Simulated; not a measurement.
# W2Ag2, PBEsol +U with spin-orbit coupling: a self-consistent calculation at fixed positions

Program: an electronic-structure code (development build), plane waves with its own PAW datasets. The cell is a known structure type with other elements put in, at an estimated volume. It was generated, and needn't be a real material.

## Input

Lengths are in Å, energies in eV and positions fractional. Keys for the starting density, mixing and convergence are left out.

```yaml
crystal:
  lattice:
    - [4.834752, 0.0, 0.0]
    - [0.0, 5.847157, 0.0]
    - [0.029277, 0.0, 5.082605]
  atoms:
    - { symbol: W, position: [0.0, 0.182, 0.25] }
    - { symbol: W, position: [0.0, 0.818, 0.75] }
    - { symbol: Ag, position: [0.5, 0.68, 0.25] }
    - { symbol: Ag, position: [0.5, 0.32, 0.75] }
kpoints:
  mp_grid: { grid: [4, 3, 4], shift: [0.5, 0.0, 0.5] }
magnetization:
  noncollinear: true
  spin_orbit: true
scf:
  occupations: { method: fermi_dirac, width: 0.1409 }
hamiltonian:
  pseudopotentials: { kind: paw_fr }
  xc: pbesol
  hubbard:
    projectors: all-electron-ortho-atomic
    sites: [{ species: W, l: d, u_eff: 2.78 }]
basis:
  ecutwfc: 420
```

## Result

- Free energy: -35591.1040 eV per cell, -8897.7760 eV per atom (its zero depends on the PAW datasets)
- Energy extrapolated to zero smearing: -35590.9895 eV per cell
- Valence electrons: 66
- k-points at the start of the run: 16
- Spin: spinor wavefunctions, with every site's spin moment under 0.01 μB

Electrons near each atom are the smooth valence density's integral over a sphere (radii in Å: W 1.40, Ag 1.40). The spheres may overlap, only waves up to 11 Å⁻¹ are summed, and the values aren't ionic charges.

| Atom | Electrons |
|---|---|
| W 1 | 11.69 |
| W 2 | 11.69 |
| Ag 3 | 17.76 |
| Ag 4 | 17.76 |

Eigenvalues of the Hubbard occupation matrices (spin and orbital together):

- W 1 5d: 0.07 0.07 0.13 0.13 0.14 0.14 0.91 0.91 0.95 0.95
- W 2 5d: 0.07 0.07 0.13 0.13 0.14 0.14 0.91 0.91 0.95 0.95

Long-wave Fourier components of the smooth valence density, as its integral over the cell times exp(-iG·r), in electrons:

| h k l | d, Å | Re | Im |
|---|---|---|---|
| 0 1 0 | 5.847 | -4.82 | 0.00 |
| 1 0 0 | 4.835 | -11.0 | 0.00 |
| 0 1 1 | 3.836 | 10.1 | 0.00 |
| 0 1 -1 | 3.836 | -10.1 | 0.00 |
| 1 1 0 | 3.726 | 19.7 | 0.00 |
| 1 -1 0 | 3.726 | 19.7 | 0.00 |
| 1 1 1 | 3.011 | -36.0 | 0.00 |
| 1 -1 1 | 3.011 | 36.0 | 0.00 |
| 1 1 -1 | 2.999 | 35.9 | 0.00 |
| 1 -1 -1 | 2.999 | -35.9 | 0.00 |
| 0 2 0 | 2.924 | -24.8 | 0.00 |
| 0 0 2 | 2.541 | -33.7 | 0.00 |
| 0 2 1 | 2.534 | -25.8 | 0.00 |
| 0 2 -1 | 2.534 | 25.8 | 0.00 |

A later search on this cell and these settings reached a lower state, so the state above isn't the ground state.
